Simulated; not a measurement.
# ClBi2O4Yb, r2SCAN +U: a self-consistent calculation at fixed positions

Program: an electronic-structure code (development build), plane waves with its own PAW datasets. The cell is strained, with displaced atoms. It was generated, and needn't be a real material.

## Input

Lengths are in Å, energies in eV and positions fractional. Keys for the starting density, mixing and convergence are left out.

```yaml
crystal:
  lattice:
    - [3.678499, 0.045586, 0.044544]
    - [0.045586, 3.925555, 0.075005]
    - [0.103077, 0.173564, 8.77603]
  atoms:
    - { symbol: Cl, position: [0.991923, 0.985248, 0.509145], spin: 0.0 }
    - { symbol: Bi, position: [0.51243, 0.463622, 0.705413], spin: 0.0 }
    - { symbol: Bi, position: [0.468481, 0.524916, 0.284368], spin: 0.0 }
    - { symbol: O, position: [0.456571, 0.967654, 0.856598], spin: 0.0 }
    - { symbol: O, position: [0.956911, 0.447076, 0.83136], spin: 0.0 }
    - { symbol: O, position: [0.519819, 0.96536, 0.15725], spin: 0.0 }
    - { symbol: O, position: [0.003718, 0.489019, 0.148428], spin: 0.0 }
    - { symbol: Yb, position: [0.002437, 0.018219, 0.994792], spin: 1.0 }
kpoints:
  mp_grid: { grid: [5, 5, 2], shift: [0.0, 0.0, 0.5] }
magnetization:
  spin_polarized: true
scf:
  occupations: { method: fermi_dirac }
hamiltonian:
  pseudopotentials: { kind: paw }
  xc: r2scan
  hubbard:
    projectors: all-electron-ortho-atomic
    sites:
      - { species: Yb, l: f, u_eff: 2.73 }
      - { species: Cl, l: p, u_eff: 0.0 }
    v: [{ species: [Yb, Cl], l: [f, p], v: 0.48, r_cut: 5.126 }]
basis:
  ecutwfc: 500
```

## Result

- Free energy: -41990.9259 eV per cell, -5248.8657 eV per atom (its zero depends on the PAW datasets)
- Energy extrapolated to zero smearing: -41990.9259 eV per cell
- Valence electrons: 85
- k-points at the start of the run: 25
- Spin: collinear
- Total spin moment of the cell: about 1.0 μB

Electrons near each atom are the smooth valence density's integral over a sphere (radii in Å: Cl 1.28, Bi 1.40, O 0.95, Yb 1.40). The spheres may overlap, only waves up to 11 Å⁻¹ are summed, and the values aren't ionic charges. The spin moments are the program's own, from other spheres that don't overlap.

| Atom | Electrons | Spin moment, μB |
|---|---|---|
| Cl 1 | 6.24 | 0.00 |
| Bi 2 | 12.79 | 0.00 |
| Bi 3 | 12.85 | 0.00 |
| O 4 | 5.75 | 0.01 |
| O 5 | 5.82 | 0.01 |
| O 6 | 5.78 | 0.01 |
| O 7 | 5.75 | 0.01 |
| Yb 8 | 22.14 | 0.95 |

Long-wave Fourier components of the smooth valence density, as its integral over the cell times exp(-iG·r), in electrons:

| h k l | d, Å | Re | Im |
|---|---|---|---|
| 0 0 1 | 8.769 | 22.6 | 0.99 |
| 0 0 2 | 4.385 | -1.75 | -0.76 |
| 0 1 0 | 3.922 | 4.07 | -2.28 |
| 1 0 0 | 3.677 | 4.06 | -0.69 |
| 0 1 1 | 3.633 | 23.3 | -1.18 |
| 0 1 -1 | 3.530 | 13.8 | -2.62 |
| 1 0 1 | 3.419 | 15.4 | 1.21 |
| 1 0 -1 | 3.363 | 19.3 | -1.54 |
| 0 1 2 | 2.981 | 33.4 | 1.55 |
| 0 0 3 | 2.923 | 5.79 | 2.59 |
| 0 1 -2 | 2.869 | 32.8 | -3.13 |
| 1 0 2 | 2.850 | 32.4 | 1.05 |
| 1 0 -2 | 2.786 | 28.9 | -0.56 |
| 1 1 0 | 2.714 | 16.4 | -5.15 |

This state isn't known to be the ground state.
